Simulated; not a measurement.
# TbZnZr2F11, PBE: a self-consistent calculation at fixed positions

Program: an electronic-structure code (development build), plane waves with its own PAW datasets. The cell is a known structure type with other elements put in, then strained and with its atoms displaced. It was generated, and needn't be a real material.

## Input

Lengths are in Å, energies in eV and positions fractional. Keys for the starting density, mixing and convergence are left out.

```yaml
crystal:
  lattice:
    - [4.51318, 3.416713, 0.04787]
    - [4.499867, -3.398767, -0.069943]
    - [3.418885, -0.115156, -7.131969]
  atoms:
    - { symbol: Tb, position: [0.98281, 0.991772, 0.017833] }
    - { symbol: Zn, position: [0.022573, 3.6e-05, 0.509499] }
    - { symbol: Zr, position: [0.482588, 0.509657, 0.768261] }
    - { symbol: Zr, position: [0.479445, 0.479624, 0.246084] }
    - { symbol: F, position: [0.50582, 0.473016, 0.491486] }
    - { symbol: F, position: [0.323702, 0.70994, 0.988412] }
    - { symbol: F, position: [0.654345, 0.325962, 0.99592] }
    - { symbol: F, position: [0.241635, 0.248593, 0.361057] }
    - { symbol: F, position: [0.734394, 0.77693, 0.642106] }
    - { symbol: F, position: [0.247578, 0.265777, 0.901182] }
    - { symbol: F, position: [0.729865, 0.725425, 0.09775] }
    - { symbol: F, position: [0.214021, 0.810377, 0.682136] }
    - { symbol: F, position: [0.197184, 0.778239, 0.309061] }
    - { symbol: F, position: [0.788795, 0.19361, 0.320536] }
    - { symbol: F, position: [0.801092, 0.230566, 0.693351] }
kpoints:
  mp_grid: { grid: [4, 4, 3], shift: [0.5, 0.5, 0.5] }
magnetization:
  spin_polarized: false
scf:
  occupations: { method: fermi_dirac }
  lower_state_search: "off"
hamiltonian:
  pseudopotentials: { kind: paw }
  xc: pbe
basis:
  ecutwfc: 420
```

## Result

- Free energy: -30535.2413 eV per cell, -2035.6828 eV per atom (its zero depends on the PAW datasets)
- Energy extrapolated to zero smearing: -30534.7410 eV per cell
- Valence electrons: 132
- k-points at the start of the run: 24
- Spin: not polarised

Electrons near each atom are the smooth valence density's integral over a sphere (radii in Å: Tb 1.40, Zn 1.40, Zr 1.40, F 0.96). The spheres may overlap, only waves up to 11 Å⁻¹ are summed, and the values aren't ionic charges.

| Atom | Electrons |
|---|---|
| Tb 1 | 17.10 |
| Zn 2 | 11.61 |
| Zr 3 | 10.38 |
| Zr 4 | 10.56 |
| F 5 | 6.77 |
| F 6 | 6.78 |
| F 7 | 6.78 |
| F 8 | 6.81 |
| F 9 | 6.72 |
| F 10 | 6.80 |
| F 11 | 6.78 |
| F 12 | 6.79 |
| F 13 | 6.74 |
| F 14 | 6.73 |
| F 15 | 6.72 |

Long-wave Fourier components of the smooth valence density, as its integral over the cell times exp(-iG·r), in electrons:

| h k l | d, Å | Re | Im |
|---|---|---|---|
| 0 0 1 | 7.120 | 5.91 | -0.75 |
| 1 0 0 | 5.266 | 1.02 | -2.02 |
| 0 1 0 | 5.171 | 3.20 | -0.58 |
| 0 1 1 | 4.960 | -2.34 | 2.48 |
| 1 0 1 | 4.870 | -1.52 | 0.86 |
| 1 1 1 | 4.457 | 3.97 | 0.64 |
| 1 1 0 | 4.058 | 56.5 | 1.81 |
| 1 0 -1 | 3.796 | 2.39 | 3.32 |
| 0 1 -1 | 3.687 | 3.53 | 2.41 |
| 0 0 2 | 3.560 | 11.0 | -0.69 |
| 1 1 2 | 3.548 | 4.33 | -1.86 |
| 0 1 2 | 3.463 | 42.8 | -6.11 |
| 1 -1 0 | 3.406 | 36.4 | 0.06 |
| 1 0 2 | 3.377 | 39.5 | -3.06 |

This state isn't known to be the ground state.
